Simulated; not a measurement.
# Pd2PbDy, PBE: a self-consistent calculation at fixed positions

Program: an electronic-structure code (development build), plane waves with its own PAW datasets. The cell is a known structure type with other elements put in, at an estimated volume. It was generated, and needn't be a real material.

## Input

Lengths are in Å, energies in eV and positions fractional. Keys for the starting density, mixing and convergence are left out.

```yaml
crystal:
  lattice:
    - [0.0, 3.450444, 3.450444]
    - [3.450444, 0.0, 3.450444]
    - [3.450444, 3.450444, 0.0]
  atoms:
    - { symbol: Pd, position: [0.25, 0.25, 0.25] }
    - { symbol: Pd, position: [0.75, 0.75, 0.75] }
    - { symbol: Pb, position: [0.0, 0.0, 0.0] }
    - { symbol: Dy, position: [0.5, 0.5, 0.5] }
kpoints:
  mp_grid: { grid: [5, 5, 5], shift: [0.0, 0.0, 0.0] }
magnetization:
  spin_polarized: false
scf:
  occupations: { method: fermi_dirac, width: 0.0115 }
  lower_state_search: "off"
hamiltonian:
  pseudopotentials: { kind: paw }
  xc: pbe
basis:
  ecutwfc: 420
```

## Result

- Free energy: -36455.8034 eV per cell, -9113.9509 eV per atom (its zero depends on the PAW datasets)
- Energy extrapolated to zero smearing: -36455.7890 eV per cell
- Valence electrons: 70
- k-points at the start of the run: 10
- Spin: not polarised

Electrons near each atom are the smooth valence density's integral over a sphere (radii in Å: Pd 1.40, Pb 1.40, Dy 1.40). The spheres may overlap, only waves up to 11 Å⁻¹ are summed, and the values aren't ionic charges.

| Atom | Electrons |
|---|---|
| Pd 1 | 17.25 |
| Pd 2 | 17.25 |
| Pb 3 | 12.09 |
| Dy 4 | 17.94 |

Long-wave Fourier components of the smooth valence density, as its integral over the cell times exp(-iG·r), in electrons:

| h k l | d, Å | Re | Im |
|---|---|---|---|
| 0 0 1 | 3.984 | -5.44 | 0.00 |
| 0 1 0 | 3.984 | -5.44 | 0.00 |
| 1 0 0 | 3.984 | -5.44 | 0.00 |
| 1 1 1 | 3.984 | -5.44 | 0.00 |
| 0 1 1 | 3.450 | -3.39 | 0.00 |
| 1 0 1 | 3.450 | -3.39 | 0.00 |
| 1 1 0 | 3.450 | -3.39 | 0.00 |
| 0 1 -1 | 2.440 | 35.7 | 0.00 |
| 1 0 -1 | 2.440 | 35.7 | 0.00 |
| 1 1 2 | 2.440 | 35.7 | 0.00 |
| 1 2 1 | 2.440 | 35.7 | 0.00 |
| 1 -1 0 | 2.440 | 35.7 | 0.00 |
| 2 1 1 | 2.440 | 35.7 | 0.00 |
| 1 2 2 | 2.081 | -4.55 | 0.00 |

A later search on this cell and these settings reached a state 7.0 meV per atom lower, so the state above isn't the ground state.
